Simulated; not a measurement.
# Dy2Cl6, PBE +U: a self-consistent calculation at fixed positions

Program: an electronic-structure code (development build), plane waves with its own PAW datasets. The cell is a known structure type with other elements put in, then strained and with its atoms displaced. It was generated, and needn't be a real material.

## Input

Lengths are in Å, energies in eV and positions fractional. Keys for the starting density, mixing and convergence are left out.

```yaml
crystal:
  lattice:
    - [3.67565, 6.101495, -0.029702]
    - [-3.883188, 6.221317, -0.069856]
    - [0.022788, -0.032621, 4.154146]
  atoms:
    - { symbol: Dy, position: [0.326802, 0.329961, 0.200567] }
    - { symbol: Dy, position: [0.711981, 0.656062, 0.716506] }
    - { symbol: Cl, position: [0.405294, 0.939794, 0.214416] }
    - { symbol: Cl, position: [0.061404, 0.309219, 0.701851] }
    - { symbol: Cl, position: [0.69894, 0.478314, 0.181825] }
    - { symbol: Cl, position: [0.645939, 0.045372, 0.724706] }
    - { symbol: Cl, position: [0.883306, 0.688136, 0.246993] }
    - { symbol: Cl, position: [0.307626, 0.60627, 0.752949] }
kpoints:
  mp_grid: { grid: [3, 3, 4], shift: [0.0, 0.5, 0.0] }
magnetization:
  spin_polarized: true
  magnetic_field: 96.94
scf:
  occupations: { method: fermi_dirac, width: 0.0691 }
hamiltonian:
  pseudopotentials: { kind: paw }
  xc: pbe
  hubbard:
    projectors: all-electron-ortho-atomic
    sites: [{ species: Dy, l: f, u_eff: 6.19 }]
basis:
  ecutwfc: 420
```

## Result

- Free energy: -27700.7751 eV per cell, -3462.5969 eV per atom (its zero depends on the PAW datasets)
- Energy extrapolated to zero smearing: -27700.7751 eV per cell
- Valence electrons: 82
- k-points at the start of the run: 19
- Spin: collinear
- Total spin moment of the cell: about 10.0 μB

Electrons near each atom are the smooth valence density's integral over a sphere (radii in Å: Dy 1.40, Cl 1.28). The spheres may overlap, only waves up to 11 Å⁻¹ are summed, and the values aren't ionic charges. The spin moments are the program's own, from other spheres that don't overlap.

| Atom | Electrons | Spin moment, μB |
|---|---|---|
| Dy 1 | 17.47 | 4.98 |
| Dy 2 | 17.98 | 4.93 |
| Cl 3 | 6.28 | -0.01 |
| Cl 4 | 6.28 | -0.01 |
| Cl 5 | 6.47 | 0.00 |
| Cl 6 | 6.25 | -0.01 |
| Cl 7 | 6.48 | -0.01 |
| Cl 8 | 6.23 | -0.01 |

Long-wave Fourier components of the smooth valence density, as the integral over the cell of the density times exp(-iG·r), in electrons:

| h k l | d, Å | Re | Im |
|---|---|---|---|
| 0 1 0 | 6.536 | -21.8 | 2.75 |
| 1 0 0 | 6.349 | -14.8 | 4.83 |
| 1 1 0 | 6.158 | -28.3 | -1.83 |
| 0 0 1 | 4.154 | 2.55 | 0.71 |
| 1 -1 0 | 3.778 | 20.7 | -2.87 |
| 1 2 0 | 3.658 | 17.6 | 2.95 |
| 2 1 0 | 3.559 | 19.6 | -8.85 |
| 0 1 -1 | 3.533 | 13.7 | -4.03 |
| 0 1 1 | 3.478 | -16.8 | -4.94 |
| 1 0 1 | 3.477 | -21.6 | -1.39 |
| 1 0 -1 | 3.475 | 14.8 | -9.42 |
| 1 1 -1 | 3.469 | -11.4 | 1.70 |
| 1 1 1 | 3.419 | 13.4 | 5.38 |
| 0 2 0 | 3.268 | -6.57 | -3.50 |

This state isn't known to be the ground state. An open f shell has many self-consistent states, and a run often ends in a higher one.
